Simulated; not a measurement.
# CsZn4P3, a composed functional: a self-consistent calculation at fixed positions

Program: an electronic-structure code (development build), plane waves with its own PAW datasets. The cell is a known structure type with other elements put in, at an estimated volume. It was generated, and needn't be a real material.

## Input

Lengths are in Å, energies in eV and positions fractional. Keys for the starting density, mixing and convergence are left out.

```yaml
crystal:
  lattice:
    - [4.079477, 0.0, 0.0]
    - [0.0, 4.079477, 0.0]
    - [0.0, 0.0, 10.126811]
  atoms:
    - { symbol: Cs, position: [0.0, 0.0, 0.5] }
    - { symbol: Zn, position: [0.0, 0.5, 0.15912] }
    - { symbol: Zn, position: [0.5, 0.0, 0.15912] }
    - { symbol: Zn, position: [0.0, 0.5, 0.84088] }
    - { symbol: Zn, position: [0.5, 0.0, 0.84088] }
    - { symbol: P, position: [0.5, 0.5, 0.29233] }
    - { symbol: P, position: [0.5, 0.5, 0.70767] }
    - { symbol: P, position: [0.0, 0.0, 0.0] }
kpoints:
  mp_grid: { grid: [5, 5, 2], shift: [0.5, 0.5, 0.0] }
magnetization:
  spin_polarized: false
scf:
  occupations: { method: fermi_dirac }
  lower_state_search: "off"
hamiltonian:
  pseudopotentials: { kind: paw }
  xc: { exchange: r2scan, correlation: pbe }
basis:
  ecutwfc: 500
```

## Result

- Free energy: -21266.8838 eV per cell, -2658.3605 eV per atom (its zero depends on the PAW datasets)
- Energy extrapolated to zero smearing: -21266.8837 eV per cell
- Valence electrons: 72
- k-points at the start of the run: 12
- Spin: not polarised

Electrons near each atom are the smooth valence density's integral over a sphere (radii in Å: Cs 1.40, Zn 1.40, P 1.39). The spheres may overlap, only waves up to 11 Å⁻¹ are summed, and the values aren't ionic charges.

| Atom | Electrons |
|---|---|
| Cs 1 | 6.69 |
| Zn 2 | 11.24 |
| Zn 3 | 11.24 |
| Zn 4 | 11.24 |
| Zn 5 | 11.24 |
| P 6 | 4.58 |
| P 7 | 4.58 |
| P 8 | 4.67 |

Long-wave Fourier components of the smooth valence density, as its integral over the cell times exp(-iG·r), in electrons:

| h k l | d, Å | Re | Im |
|---|---|---|---|
| 0 0 1 | 10.127 | 19.0 | 0.00 |
| 0 0 2 | 5.063 | -14.0 | 0.00 |
| 0 1 0 | 4.080 | 1.63 | 0.00 |
| 1 0 0 | 4.080 | 1.63 | 0.00 |
| 0 1 1 | 3.784 | -0.20 | 0.00 |
| 0 1 -1 | 3.784 | -0.20 | 0.00 |
| 1 0 1 | 3.784 | -0.20 | 0.00 |
| 1 0 -1 | 3.784 | -0.20 | 0.00 |
| 0 0 3 | 3.376 | -33.5 | 0.00 |
| 0 1 2 | 3.177 | 8.92 | 0.00 |
| 0 1 -2 | 3.177 | 8.92 | 0.00 |
| 1 0 2 | 3.177 | 8.92 | 0.00 |
| 1 0 -2 | 3.177 | 8.92 | 0.00 |
| 1 1 0 | 2.885 | -25.2 | 0.00 |

This state isn't known to be the ground state.
